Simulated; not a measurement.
# Cl6Tl2, PBE with spin-orbit coupling: a self-consistent calculation at fixed positions

Program: an electronic-structure code (development build), plane waves with its own PAW datasets. The cell is a known structure type with other elements put in, at an estimated volume. It was generated, and needn't be a real material.

## Input

Lengths are in Å, energies in eV and positions fractional. Keys for the starting density, mixing and convergence are left out.

```yaml
crystal:
  lattice:
    - [0.0, 7.121667, 0.0]
    - [6.206395, -3.560834, 0.0]
    - [-1.933426, 3.560834, -5.948654]
  atoms:
    - { symbol: Cl, position: [0.7369, 0.0, 0.0] }
    - { symbol: Cl, position: [0.2631, 0.0, 0.0] }
    - { symbol: Cl, position: [0.30765, 0.1744, 0.5591] }
    - { symbol: Cl, position: [0.69235, 0.8256, 0.4409] }
    - { symbol: Cl, position: [0.17873, 0.55276, 0.1953] }
    - { symbol: Cl, position: [0.82127, 0.44724, 0.8047] }
    - { symbol: Tl, position: [0.34131, 0.91264, 0.23002] }
    - { symbol: Tl, position: [0.65869, 0.08736, 0.76998] }
kpoints:
  mp_grid: { grid: [3, 3, 3], shift: [0.0, 0.5, 0.0] }
magnetization:
  noncollinear: true
  spin_orbit: true
scf:
  occupations: { method: fermi_dirac }
hamiltonian:
  pseudopotentials: { kind: paw_fr }
  xc: pbe
basis:
  ecutwfc: 420
```

## Result

- Free energy: -29439.6361 eV per cell, -3679.9545 eV per atom (its zero depends on the PAW datasets)
- Energy extrapolated to zero smearing: -29439.6361 eV per cell
- Valence electrons: 68
- k-points at the start of the run: 10
- Spin: spinor wavefunctions, with every site's spin moment under 0.01 μB

Electrons near each atom are the smooth valence density's integral over a sphere (radii in Å: Cl 1.28, Tl 1.40). The spheres may overlap, only waves up to 11 Å⁻¹ are summed, and the values aren't ionic charges.

| Atom | Electrons |
|---|---|
| Cl 1 | 6.32 |
| Cl 2 | 6.32 |
| Cl 3 | 6.32 |
| Cl 4 | 6.32 |
| Cl 5 | 6.32 |
| Cl 6 | 6.32 |
| Tl 7 | 11.77 |
| Tl 8 | 11.77 |

Long-wave Fourier components of the smooth valence density, as its integral over the cell times exp(-iG·r), in electrons:

| h k l | d, Å | Re | Im |
|---|---|---|---|
| 0 0 1 | 5.949 | 7.29 | 0.00 |
| 0 1 0 | 5.902 | 23.8 | 0.00 |
| 1 0 0 | 5.817 | -11.5 | 0.00 |
| 1 -1 1 | 5.817 | -11.5 | 0.00 |
| 1 0 1 | 5.106 | -19.3 | 0.00 |
| 1 -1 0 | 5.106 | -19.3 | 0.00 |
| 0 1 -1 | 5.041 | -12.3 | 0.00 |
| 0 1 1 | 3.662 | 17.9 | 0.00 |
| 1 0 -1 | 3.597 | 20.2 | 0.00 |
| 1 -1 2 | 3.597 | 20.2 | 0.00 |
| 1 1 0 | 3.577 | -10.7 | 0.00 |
| 1 -2 1 | 3.577 | -10.7 | 0.00 |
| 2 -1 1 | 3.561 | 24.7 | 0.00 |
| 1 0 2 | 3.106 | -9.40 | 0.00 |

This state isn't known to be the ground state.
